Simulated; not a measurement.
# NiW2B2, r2SCAN: a self-consistent calculation at fixed positions

Program: an electronic-structure code (development build), plane waves with its own PAW datasets. The cell is a known structure type with other elements put in, at an estimated volume. It was generated, and needn't be a real material.

## Input

Lengths are in Å, energies in eV and positions fractional. Keys for the starting density, mixing and convergence are left out.

```yaml
crystal:
  lattice:
    - [0.0, 0.0, 3.165568]
    - [3.518957, -2.264675, 1.582784]
    - [3.518957, 2.264675, -1.582784]
  atoms:
    - { symbol: Ni, position: [0.0, 0.0, 0.0] }
    - { symbol: W, position: [0.5, 0.7, 0.7] }
    - { symbol: W, position: [0.5, 0.3, 0.3] }
    - { symbol: B, position: [0.8, 0.7, 0.3] }
    - { symbol: B, position: [0.2, 0.3, 0.7] }
kpoints:
  mp_grid: { grid: [7, 5, 5], shift: [0.5, 0.5, 0.5] }
magnetization:
  spin_polarized: false
scf:
  occupations: { method: cold, width: 0.0176 }
  lower_state_search: "off"
hamiltonian:
  pseudopotentials: { kind: paw }
  xc: r2scan
basis:
  ecutwfc: 500
```

## Result

- Free energy: -26955.2519 eV per cell, -5391.0504 eV per atom (its zero depends on the PAW datasets)
- Energy extrapolated to zero smearing: -26955.2518 eV per cell
- Valence electrons: 52
- k-points at the start of the run: 54
- Spin: not polarised

Electrons near each atom are the smooth valence density's integral over a sphere (radii in Å: Ni 1.38, W 1.40, B 1.15). The spheres may overlap, only waves up to 11 Å⁻¹ are summed, and the values aren't ionic charges.

| Atom | Electrons |
|---|---|
| Ni 1 | 18.73 |
| W 2 | 12.84 |
| W 3 | 12.84 |
| B 4 | 3.34 |
| B 5 | 3.34 |

Long-wave Fourier components of the smooth valence density, as its integral over the cell times exp(-iG·r), in electrons:

| h k l | d, Å | Re | Im |
|---|---|---|---|
| 0 0 1 | 3.809 | 8.16 | 0.00 |
| 0 1 0 | 3.809 | 8.16 | 0.00 |
| 0 1 1 | 3.519 | 4.06 | 0.00 |
| 1 0 -1 | 2.887 | 15.1 | 0.00 |
| 1 1 0 | 2.887 | 15.1 | 0.00 |
| 1 0 0 | 2.595 | 1.15 | 0.00 |
| 1 1 -1 | 2.595 | 1.15 | 0.00 |
| 0 1 -1 | 2.265 | 20.0 | 0.00 |
| 1 0 -2 | 2.088 | 18.0 | 0.00 |
| 1 1 1 | 2.088 | 18.0 | 0.00 |
| 1 2 0 | 2.088 | 18.0 | 0.00 |
| 1 -1 -1 | 2.088 | 18.0 | 0.00 |
| 0 1 2 | 2.083 | 17.2 | 0.00 |
| 0 2 1 | 2.083 | 17.2 | 0.00 |

This state isn't known to be the ground state.
